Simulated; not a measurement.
# La2Sb2, PBE: a self-consistent calculation at fixed positions

Program: an electronic-structure code (development build), plane waves with its own PAW datasets. The cell is a known structure type with other elements put in, at an estimated volume. It was generated, and needn't be a real material.

## Input

Lengths are in Å, energies in eV and positions fractional. Keys for the starting density, mixing and convergence are left out.

```yaml
crystal:
  lattice:
    - [4.13713, 0.0, 0.0]
    - [-2.068565, 3.582864, 0.0]
    - [-2.068565, 1.194288, 9.276092]
  atoms:
    - { symbol: La, position: [0.22101, 0.77899, 0.66303] }
    - { symbol: La, position: [0.77899, 0.22101, 0.33697] }
    - { symbol: Sb, position: [0.3843, 0.6157, 0.1529] }
    - { symbol: Sb, position: [0.6157, 0.3843, 0.8471] }
kpoints:
  mp_grid: { grid: [5, 5, 2], shift: [0.5, 0.5, 0.5] }
magnetization:
  spin_polarized: false
scf:
  occupations: { method: fermi_dirac }
  lower_state_search: "off"
hamiltonian:
  pseudopotentials: { kind: paw }
  xc: pbe
basis:
  ecutwfc: 420
```

## Result

- Free energy: -25468.9202 eV per cell, -6367.2301 eV per atom (its zero depends on the PAW datasets)
- Energy extrapolated to zero smearing: -25468.8324 eV per cell
- Valence electrons: 52
- k-points at the start of the run: 15
- Spin: not polarised

Electrons near each atom are the smooth valence density's integral over a sphere (radii in Å: La 1.40, Sb 1.40). The spheres may overlap, only waves up to 11 Å⁻¹ are summed, and the values aren't ionic charges.

| Atom | Electrons |
|---|---|
| La 1 | 8.37 |
| La 2 | 8.37 |
| Sb 3 | 13.21 |
| Sb 4 | 13.21 |

Long-wave Fourier components of the smooth valence density, as its integral over the cell times exp(-iG·r), in electrons:

| h k l | d, Å | Re | Im |
|---|---|---|---|
| 0 0 1 | 9.276 | 6.10 | 0.00 |
| 0 0 2 | 4.638 | -14.7 | 0.00 |
| 0 1 0 | 3.554 | -13.3 | 0.00 |
| 1 0 0 | 3.554 | -13.3 | 0.00 |
| 1 -1 -1 | 3.554 | -13.3 | 0.00 |
| 0 1 1 | 3.470 | -6.87 | 0.00 |
| 1 0 -1 | 3.470 | -6.87 | 0.00 |
| 1 -1 0 | 3.470 | -6.86 | 0.00 |
| 1 0 1 | 3.185 | -11.4 | 0.00 |
| 0 1 -1 | 3.185 | -11.4 | 0.00 |
| 1 -1 -2 | 3.185 | -11.4 | 0.00 |
| 0 0 3 | 3.092 | -9.24 | 0.00 |
| 0 1 2 | 3.013 | 22.1 | 0.00 |
| 1 0 -2 | 3.013 | 22.1 | 0.00 |

This state isn't known to be the ground state.
